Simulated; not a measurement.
# Sb2Be2Ni2, revPBE with spin-orbit coupling: a self-consistent calculation at fixed positions

Program: an electronic-structure code (development build), plane waves with its own PAW datasets. The cell is a known structure type with other elements put in, at an estimated volume. It was generated, and needn't be a real material.

## Input

Lengths are in Å, energies in eV and positions fractional. Keys for the starting density, mixing and convergence are left out.

```yaml
crystal:
  lattice:
    - [3.880741, 0.0, 0.0]
    - [-1.94037, 3.360821, 0.0]
    - [0.0, 0.0, 8.727921]
  atoms:
    - { symbol: Sb, position: [0.3333, 0.6667, 0.25] }
    - { symbol: Sb, position: [0.6666, 0.3333, 0.75] }
    - { symbol: Be, position: [0.3333, 0.6667, 0.75] }
    - { symbol: Be, position: [0.6666, 0.3333, 0.25] }
    - { symbol: Ni, position: [0.0, 0.0, 0.0] }
    - { symbol: Ni, position: [0.0, 0.0, 0.5] }
kpoints:
  mp_grid: { grid: [5, 5, 2], shift: [0.0, 0.0, 0.0] }
magnetization:
  noncollinear: true
  spin_orbit: true
scf:
  occupations: { method: methfessel_paxton, width: 0.1058 }
hamiltonian:
  pseudopotentials: { kind: paw_fr }
  xc: revpbe
basis:
  ecutwfc: 420
```

## Result

- Free energy: -24855.6341 eV per cell, -4142.6057 eV per atom (its zero depends on the PAW datasets)
- Energy extrapolated to zero smearing: -24855.6346 eV per cell
- Valence electrons: 70
- k-points at the start of the run: 18
- Spin: spinor wavefunctions, with every site's spin moment under 0.01 μB

Electrons near each atom are the smooth valence density's integral over a sphere (radii in Å: Sb 1.40, Be 1.31, Ni 1.38). The spheres may overlap, only waves up to 11 Å⁻¹ are summed, and the values aren't ionic charges.

| Atom | Electrons |
|---|---|
| Sb 1 | 13.36 |
| Sb 2 | 13.36 |
| Be 3 | 2.22 |
| Be 4 | 2.22 |
| Ni 5 | 17.01 |
| Ni 6 | 17.01 |

Long-wave Fourier components of the smooth valence density, as its integral over the cell times exp(-iG·r), in electrons:

| h k l | d, Å | Re | Im |
|---|---|---|---|
| 0 0 2 | 4.364 | 6.15 | 0.00 |
| 0 1 0 | 3.361 | 18.1 | 0.00 |
| 1 0 0 | 3.361 | 18.1 | 0.00 |
| 1 -1 0 | 3.361 | 18.1 | 0.00 |
| 0 1 1 | 3.136 | 14.8 | 0.00 |
| 0 1 -1 | 3.136 | -14.8 | 0.00 |
| 1 0 1 | 3.136 | -14.8 | 0.00 |
| 1 0 -1 | 3.136 | 14.8 | 0.00 |
| 1 -1 1 | 3.136 | 14.8 | 0.00 |
| 1 -1 -1 | 3.136 | -14.8 | 0.00 |
| 0 1 2 | 2.663 | 33.9 | 0.00 |
| 0 1 -2 | 2.663 | 33.9 | 0.00 |
| 1 0 2 | 2.663 | 34.0 | 0.00 |
| 1 0 -2 | 2.663 | 34.0 | 0.00 |

A later search on this cell and these settings reached a state 1.2 meV per atom lower, so the state above isn't the ground state.
